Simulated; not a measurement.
# BaHg, a composed functional: a self-consistent calculation at fixed positions

Program: an electronic-structure code (development build), plane waves with its own PAW datasets. The cell is a known structure type with other elements put in, at an estimated volume. It was generated, and needn't be a real material.

## Input

Lengths are in Å, energies in eV and positions fractional. Keys for the starting density, mixing and convergence are left out.

```yaml
crystal:
  lattice:
    - [3.913565, 0.0, 0.0]
    - [0.0, 3.913565, 0.0]
    - [0.0, 0.0, 3.913565]
  atoms:
    - { symbol: Ba, position: [0.0, 0.0, 0.0] }
    - { symbol: Hg, position: [0.5, 0.5, 0.5] }
kpoints:
  mp_grid: { grid: [5, 5, 5], shift: [0.0, 0.0, 0.0] }
magnetization:
  spin_polarized: false
scf:
  occupations: { method: tetrahedron }
  lower_state_search: "off"
hamiltonian:
  pseudopotentials: { kind: paw }
  xc: { exchange: { slater: 0.74, pbe: 0.26 }, correlation: lda }
basis:
  ecutwfc: 420
```

## Result

- Free energy: -19464.0866 eV per cell, -9732.0433 eV per atom (its zero depends on the PAW datasets)
- Valence electrons: 30
- k-points at the start of the run: 10
- Spin: not polarised

Electrons near each atom are the smooth valence density's integral over a sphere (radii in Å: Ba 1.40, Hg 1.40). The spheres may overlap, only waves up to 11 Å⁻¹ are summed, and the values aren't ionic charges.

| Atom | Electrons |
|---|---|
| Ba 1 | 7.44 |
| Hg 2 | 18.67 |

Long-wave Fourier components of the smooth valence density, as its integral over the cell times exp(-iG·r), in electrons:

| h k l | d, Å | Re | Im |
|---|---|---|---|
| 0 0 1 | 3.914 | -9.96 | 0.00 |
| 0 1 0 | 3.914 | -9.96 | 0.00 |
| 1 0 0 | 3.914 | -9.96 | 0.00 |
| 0 1 1 | 2.767 | 14.5 | 0.00 |
| 0 1 -1 | 2.767 | 14.5 | 0.00 |
| 1 0 1 | 2.767 | 14.5 | 0.00 |
| 1 0 -1 | 2.767 | 14.5 | 0.00 |
| 1 1 0 | 2.767 | 14.5 | 0.00 |
| 1 -1 0 | 2.767 | 14.5 | 0.00 |
| 1 1 1 | 2.260 | -7.46 | 0.00 |
| 1 1 -1 | 2.260 | -7.46 | 0.00 |
| 1 -1 1 | 2.260 | -7.46 | 0.00 |
| 1 -1 -1 | 2.260 | -7.46 | 0.00 |
| 0 0 2 | 1.957 | 8.28 | 0.00 |

This state isn't known to be the ground state.
